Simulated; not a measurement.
# F8TaRb3, r2SCAN: a self-consistent calculation at fixed positions

Program: an electronic-structure code (development build), plane waves with its own PAW datasets. The cell is a known structure type with other elements put in, at an estimated volume. It was generated, and needn't be a real material.

## Input

Lengths are in Å, energies in eV and positions fractional. Keys for the starting density, mixing and convergence are left out.

```yaml
crystal:
  lattice:
    - [-3.65053, 3.65053, 4.172773]
    - [3.65053, -3.65053, 4.172773]
    - [3.65053, 3.65053, -4.172773]
  atoms:
    - { symbol: F, position: [0.339, 0.339, 0.272] }
    - { symbol: F, position: [0.661, 0.933, 0.0] }
    - { symbol: F, position: [0.067, 0.067, 0.728] }
    - { symbol: F, position: [0.933, 0.661, 0.0] }
    - { symbol: Ta, position: [0.0, 0.0, 0.0] }
    - { symbol: Rb, position: [0.5, 0.5, 0.0] }
    - { symbol: F, position: [0.272, 0.272, 0.428] }
    - { symbol: F, position: [0.728, 0.156, 0.0] }
    - { symbol: F, position: [0.844, 0.844, 0.572] }
    - { symbol: F, position: [0.156, 0.728, 0.0] }
    - { symbol: Rb, position: [0.75, 0.25, 0.5] }
    - { symbol: Rb, position: [0.25, 0.75, 0.5] }
kpoints:
  mp_grid: { grid: [4, 4, 4], shift: [0.5, 0.5, 0.5] }
magnetization:
  spin_polarized: false
scf:
  occupations: { method: fermi_dirac }
  lower_state_search: "off"
hamiltonian:
  pseudopotentials: { kind: paw }
  xc: r2scan
basis:
  ecutwfc: 500
```

## Result

- Free energy: -26240.5701 eV per cell, -2186.7142 eV per atom (its zero depends on the PAW datasets)
- Energy extrapolated to zero smearing: -26240.3670 eV per cell
- Valence electrons: 96
- k-points at the start of the run: 11
- Spin: not polarised

Electrons near each atom are the smooth valence density's integral over a sphere (radii in Å: F 0.96, Ta 1.40, Rb 1.40). The spheres may overlap, only waves up to 11 Å⁻¹ are summed, and the values aren't ionic charges.

| Atom | Electrons |
|---|---|
| F 1 | 6.89 |
| F 2 | 6.89 |
| F 3 | 6.89 |
| F 4 | 6.89 |
| Ta 5 | 10.81 |
| Rb 6 | 7.49 |
| F 7 | 6.87 |
| F 8 | 6.87 |
| F 9 | 6.87 |
| F 10 | 6.87 |
| Rb 11 | 7.45 |
| Rb 12 | 7.45 |

Long-wave Fourier components of the smooth valence density, as its integral over the cell times exp(-iG·r), in electrons:

| h k l | d, Å | Re | Im |
|---|---|---|---|
| 1 0 -1 | 5.495 | 13.5 | 0.00 |
| 0 1 0 | 5.495 | 13.5 | 0.00 |
| 0 1 -1 | 5.495 | 13.5 | 0.00 |
| 1 0 0 | 5.495 | 13.5 | 0.00 |
| 1 -1 0 | 5.163 | 15.8 | 0.00 |
| 0 0 1 | 5.163 | 15.8 | 0.00 |
| 1 1 -1 | 4.173 | 0.88 | 0.00 |
| 1 -1 -1 | 3.651 | -1.58 | 0.00 |
| 1 -1 1 | 3.651 | -1.58 | 0.00 |
| 0 2 -1 | 3.245 | 13.4 | -21.3 |
| 1 1 -2 | 3.245 | 13.4 | 21.3 |
| 2 0 -1 | 3.245 | 13.4 | -21.3 |
| 1 1 0 | 3.245 | 13.4 | 21.3 |
| 2 -1 -1 | 3.041 | -2.49 | -19.1 |

This state isn't known to be the ground state.
